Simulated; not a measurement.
# Ba2BiSbO6, a composed functional: a self-consistent calculation at fixed positions

Program: an electronic-structure code (development build), plane waves with its own PAW datasets. The cell is strained, with displaced atoms. It was generated, and needn't be a real material.

## Input

Lengths are in Å, energies in eV and positions fractional. Keys for the starting density, mixing and convergence are left out.

```yaml
crystal:
  lattice:
    - [-0.000399, 5.875528, -0.132716]
    - [2.891298, -3.03177, 4.376098]
    - [2.939436, 3.031368, -4.388721]
  atoms:
    - { symbol: Ba, position: [0.224932, 0.736652, 0.249358] }
    - { symbol: Ba, position: [0.762046, 0.244003, 0.75999] }
    - { symbol: Bi, position: [0.961042, 0.997602, 0.048091] }
    - { symbol: Sb, position: [0.511946, 0.509231, 0.510033] }
    - { symbol: O, position: [0.295758, 0.3282, 0.76961] }
    - { symbol: O, position: [0.74005, 0.69989, 0.236754] }
    - { symbol: O, position: [0.228551, 0.25396, 0.311141] }
    - { symbol: O, position: [0.284553, 0.781164, 0.718218] }
    - { symbol: O, position: [0.73565, 0.745503, 0.711895] }
    - { symbol: O, position: [0.692558, 0.282389, 0.328694] }
kpoints:
  mp_grid: { grid: [2, 2, 2], shift: [0, 0, 0] }
magnetization:
  spin_polarized: false
scf:
  occupations: { method: fermi_dirac, width: 0.0504 }
hamiltonian:
  pseudopotentials: { kind: paw }
  xc: { exchange: pbe, correlation: pbe, exx: { coeff: 0.225 } }
basis:
  ecutwfc: 420
```

## Result

The hybrid ran on the mesh above. Its free energy and density were then corrected to a 4×4×4 mesh, by adding the change that a PBE run showed between the two meshes.

- Free energy: -34197.0652 eV per cell, -3419.7065 eV per atom (its zero depends on the PAW datasets)
- Valence electrons: 86
- k-points at the start of the run: 8
- Spin: not polarised

Electrons near each atom are the smooth valence density's integral over a sphere (radii in Å: Ba 1.40, Bi 1.40, Sb 1.40, O 0.95). The spheres may overlap, only waves up to 11 Å⁻¹ are summed, and the values aren't ionic charges.

| Atom | Electrons |
|---|---|
| Ba 1 | 7.38 |
| Ba 2 | 7.38 |
| Bi 3 | 12.80 |
| Sb 4 | 15.00 |
| O 5 | 5.77 |
| O 6 | 5.79 |
| O 7 | 5.76 |
| O 8 | 5.70 |
| O 9 | 5.91 |
| O 10 | 5.98 |

Long-wave Fourier components of the smooth valence density, as the integral over the cell of the density times exp(-iG·r), in electrons:

| h k l | d, Å | Re | Im |
|---|---|---|---|
| 1 -1 1 | 4.957 | -5.68 | 0.30 |
| 0 0 1 | 4.848 | -6.45 | -1.68 |
| 0 1 0 | 4.813 | -5.34 | 1.16 |
| 1 0 0 | 4.756 | -4.08 | 3.50 |
| 0 1 -1 | 4.313 | 19.8 | 3.20 |
| 1 -1 0 | 4.138 | 20.9 | 0.57 |
| 1 0 1 | 4.136 | 20.6 | -4.75 |
| 1 -1 2 | 3.042 | 14.5 | -4.05 |
| 1 -2 1 | 3.025 | 15.8 | -4.57 |
| 1 0 -1 | 2.948 | 14.1 | 5.19 |
| 2 -1 1 | 2.936 | 14.0 | -4.49 |
| 1 1 0 | 2.932 | 14.6 | 0.88 |
| 0 1 1 | 2.915 | 13.6 | -0.38 |
| 1 -2 2 | 2.629 | 1.45 | -1.08 |

This state isn't known to be the ground state.
